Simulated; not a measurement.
# F6CBa, BLYP: a self-consistent calculation at fixed positions

Program: an electronic-structure code (development build), plane waves with its own PAW datasets. The cell is a crystal's, with a point defect. It was generated, and needn't be a real material.

## Input

Lengths are in Å, energies in eV and positions fractional. Keys for the starting density, mixing and convergence are left out.

```yaml
crystal:
  lattice:
    - [3.490192, 2.011034, 2.270599]
    - [-3.485931, 2.016694, 2.259025]
    - [0.007033, -4.047078, 2.281993]
  atoms:
    - { symbol: F, position: [0.258971, 0.93557, 0.268231] }
    - { symbol: F, position: [0.238393, 0.229602, 0.922031] }
    - { symbol: F, position: [0.90097, 0.253448, 0.264286] }
    - { symbol: F, position: [0.764336, 0.079635, 0.770096] }
    - { symbol: F, position: [0.062337, 0.755491, 0.734973] }
    - { symbol: F, position: [0.738908, 0.753338, 0.058313] }
    - { symbol: C, position: [0.993569, 0.003782, 0.003061] }
    - { symbol: Ba, position: [0.493923, 0.490807, 0.494536] }
kpoints:
  mp_grid: { grid: [4, 4, 4], shift: [0.0, 0.0, 0.0] }
magnetization:
  spin_polarized: false
scf:
  occupations: { method: fermi_dirac }
  lower_state_search: "off"
hamiltonian:
  pseudopotentials: { kind: paw }
  xc: blyp
basis:
  ecutwfc: 420
```

## Result

- Free energy: -11083.8222 eV per cell, -1385.4778 eV per atom (its zero depends on the PAW datasets)
- Energy extrapolated to zero smearing: -11083.8222 eV per cell
- Valence electrons: 56
- k-points at the start of the run: 36
- Spin: not polarised

Electrons near each atom are the smooth valence density's integral over a sphere (radii in Å: F 0.96, C 1.06, Ba 1.40). The spheres may overlap, only waves up to 11 Å⁻¹ are summed, and the values aren't ionic charges.

| Atom | Electrons |
|---|---|
| F 1 | 6.68 |
| F 2 | 6.74 |
| F 3 | 6.69 |
| F 4 | 6.77 |
| F 5 | 6.71 |
| F 6 | 6.71 |
| C 7 | 3.96 |
| Ba 8 | 7.34 |

Long-wave Fourier components of the smooth valence density, as its integral over the cell times exp(-iG·r), in electrons:

| h k l | d, Å | Re | Im |
|---|---|---|---|
| 0 0 1 | 4.541 | 7.13 | 0.41 |
| 1 0 0 | 4.520 | 8.03 | 1.12 |
| 0 1 0 | 4.511 | 9.16 | -0.86 |
| 0 1 -1 | 3.499 | 9.11 | -0.56 |
| 1 0 -1 | 3.494 | 6.77 | -0.09 |
| 1 -1 0 | 3.488 | 7.60 | -0.45 |
| 1 0 1 | 2.975 | 3.31 | 3.51 |
| 0 1 1 | 2.967 | 4.19 | 0.30 |
| 1 1 0 | 2.962 | 4.55 | -1.14 |
| 1 -1 1 | 2.771 | 8.35 | 3.55 |
| 1 1 -1 | 2.763 | 6.65 | -0.02 |
| 1 -1 -1 | 2.762 | 8.46 | -0.44 |
| 1 1 1 | 2.271 | -24.3 | -0.49 |
| 0 0 2 | 2.270 | -8.89 | 2.90 |

This state isn't known to be the ground state.
